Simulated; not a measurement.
# Pr2Fe2O2P2, PBE +U: a self-consistent calculation at fixed positions

Program: an electronic-structure code (development build), plane waves with its own PAW datasets. The cell is a known structure type with other elements put in, at an estimated volume. It was generated, and needn't be a real material.

## Input

Lengths are in Å, energies in eV and positions fractional. Keys for the starting density, mixing and convergence are left out.

```yaml
crystal:
  lattice:
    - [3.9664239, 0.0, 0.0]
    - [0.0, 3.9664239, 0.0]
    - [0.0, 0.0, 8.5549348]
  atoms:
    - { symbol: Pr, position: [0.25, 0.25, 0.1399], spin: 2.0 }
    - { symbol: Pr, position: [0.75, 0.75, 0.8601], spin: 2.0 }
    - { symbol: Fe, position: [0.75, 0.25, 0.5], spin: 4.0 }
    - { symbol: Fe, position: [0.25, 0.75, 0.5], spin: 4.0 }
    - { symbol: O, position: [0.75, 0.25, 0.0] }
    - { symbol: O, position: [0.25, 0.75, 0.0] }
    - { symbol: P, position: [0.25, 0.25, 0.6565] }
    - { symbol: P, position: [0.75, 0.75, 0.3435] }
kpoints:
  mp_grid: { grid: [5, 5, 2], shift: [0.0, 0.0, 0.0] }
magnetization:
  spin_polarized: true
scf:
  occupations: { method: fermi_dirac }
hamiltonian:
  pseudopotentials: { kind: paw }
  xc: pbe
  hubbard:
    projectors: all-electron-ortho-atomic
    sites:
      - { species: Fe, l: d, u_eff: 2.43 }
      - { species: Pr, l: f, u_eff: 6.22 }
basis:
  ecutwfc: 420
```

## Result

- Free energy: -25481.1257 eV per cell, -3185.1407 eV per atom (its zero depends on the PAW datasets)
- Energy extrapolated to zero smearing: -25481.0881 eV per cell
- Valence electrons: 80
- k-points at the start of the run: 26 (the crystal's symmetry wasn't imposed)
- Spin: collinear
- Total spin moment of the cell: about 4.0 μB

Electrons near each atom are the smooth valence density's integral over a sphere (radii in Å: Pr 1.40, Fe 1.40, O 0.95, P 1.39). The spheres may overlap, only waves up to 11 Å⁻¹ are summed, and the values aren't ionic charges. The spin moments are the program's own, from other spheres that don't overlap.

| Atom | Electrons | Spin moment, μB |
|---|---|---|
| Pr 1 | 10.48 | 1.88 |
| Pr 2 | 10.48 | 1.88 |
| Fe 3 | 15.66 | 2.76 |
| Fe 4 | 15.66 | -2.77 |
| O 5 | 5.75 | -0.02 |
| O 6 | 5.75 | -0.01 |
| P 7 | 4.72 | -0.01 |
| P 8 | 4.72 | -0.01 |

Long-wave Fourier components of the smooth valence density, as its integral over the cell times exp(-iG·r), in electrons:

| h k l | d, Å | Re | Im |
|---|---|---|---|
| 0 0 1 | 8.555 | -9.09 | 0.00 |
| 0 0 2 | 4.277 | 31.9 | 0.00 |
| 0 1 1 | 3.599 | -6.59 | 0.00 |
| 0 1 -1 | 3.599 | 6.59 | 0.00 |
| 1 0 1 | 3.599 | -6.59 | 0.00 |
| 1 0 -1 | 3.599 | 6.60 | 0.00 |
| 0 1 2 | 2.908 | -13.6 | 0.00 |
| 0 1 -2 | 2.908 | 13.6 | 0.00 |
| 1 0 2 | 2.908 | -13.6 | 0.00 |
| 1 0 -2 | 2.908 | 13.6 | 0.00 |
| 0 0 3 | 2.852 | -19.2 | 0.00 |
| 1 1 0 | 2.805 | 17.3 | 0.00 |
| 1 -1 0 | 2.805 | -17.3 | 0.00 |
| 1 1 1 | 2.665 | -17.3 | 0.00 |

This state isn't known to be the ground state. An open f shell has many self-consistent states, and a run often ends in a higher one.
